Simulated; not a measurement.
# Si4Ce2Ag4, PBE: a self-consistent calculation at fixed positions

Program: an electronic-structure code (development build), plane waves with its own PAW datasets. The cell matches entry 1509775 of the Crystallography Open Database, at 1.005 times its volume per atom.

## Input

Lengths are in Å, energies in eV and positions fractional. Keys for the starting density, mixing and convergence are left out.

```yaml
crystal:
  lattice:
    - [-2.12704633, 2.12704633, 5.32888461]
    - [4.25409266, -4.25409266, 10.65776923]
    - [2.12704633, 2.12704633, -5.32888461]
  atoms:
    - { symbol: Si, position: [0.378, 0.189, 0.0] }
    - { symbol: Si, position: [0.378, 0.689, 0.0] }
    - { symbol: Si, position: [0.622, 0.311, 0.0] }
    - { symbol: Si, position: [0.622, 0.811, 0.0] }
    - { symbol: Ce, position: [0.0, 0.0, 0.0] }
    - { symbol: Ce, position: [0.0, 0.5, 0.0] }
    - { symbol: Ag, position: [0.75, 0.125, 0.5] }
    - { symbol: Ag, position: [0.75, 0.625, 0.5] }
    - { symbol: Ag, position: [0.25, 0.375, 0.5] }
    - { symbol: Ag, position: [0.25, 0.875, 0.5] }
kpoints:
  mp_grid: { grid: [5, 3, 6], shift: [0.5, 0.5, 0.5] }
magnetization:
  spin_polarized: true
scf:
  occupations: { method: fermi_dirac, width: 0.0203 }
hamiltonian:
  pseudopotentials: { kind: paw }
  xc: pbe
basis:
  ecutwfc: 420
```

## Result

- Free energy: -46060.1068 eV per cell, -4606.0107 eV per atom (its zero depends on the PAW datasets)
- Energy extrapolated to zero smearing: -46060.0983 eV per cell
- Valence electrons: 116
- k-points at the start of the run: 45 (the crystal's symmetry wasn't imposed)
- Spin: collinear
- Total spin moment of the cell: about 0.0 μB

Electrons near each atom are the smooth valence density's integral over a sphere (radii in Å: Si 1.40, Ce 1.40, Ag 1.40). The spheres may overlap, only waves up to 11 Å⁻¹ are summed, and the values aren't ionic charges. The spin moments are the program's own, from other spheres that don't overlap.

| Atom | Electrons | Spin moment, μB |
|---|---|---|
| Si 1 | 3.45 | 0.00 |
| Si 2 | 3.45 | 0.00 |
| Si 3 | 3.45 | 0.00 |
| Si 4 | 3.45 | 0.00 |
| Ce 5 | 9.28 | -0.79 |
| Ce 6 | 9.28 | 0.79 |
| Ag 7 | 18.34 | 0.00 |
| Ag 8 | 18.34 | 0.00 |
| Ag 9 | 18.34 | 0.00 |
| Ag 10 | 18.34 | 0.00 |

Long-wave Fourier components of the smooth valence density, as its integral over the cell times exp(-iG·r), in electrons:

| h k l | d, Å | Re | Im |
|---|---|---|---|
| 1 2 -1 | 5.329 | -48.3 | 0.00 |
| 0 2 0 | 3.951 | 7.65 | 0.00 |
| 0 2 -1 | 3.951 | 7.65 | 0.00 |
| 1 0 0 | 3.951 | 7.65 | 0.00 |
| 1 0 -1 | 3.951 | 7.65 | 0.00 |
| 0 0 1 | 3.008 | -37.3 | 0.00 |
| 1 -2 0 | 3.008 | -37.3 | 0.00 |
| 1 4 -1 | 2.727 | 9.67 | 0.00 |
| 1 4 -2 | 2.727 | 9.68 | 0.00 |
| 2 2 -1 | 2.727 | 9.68 | 0.00 |
| 2 2 -2 | 2.727 | 9.68 | 0.00 |
| 2 4 -2 | 2.664 | 50.0 | 0.00 |
| 0 4 -1 | 2.620 | 52.2 | 0.00 |
| 1 2 0 | 2.620 | 52.2 | 0.00 |

This state isn't known to be the ground state. An open f shell has many self-consistent states, and a run often ends in a higher one.
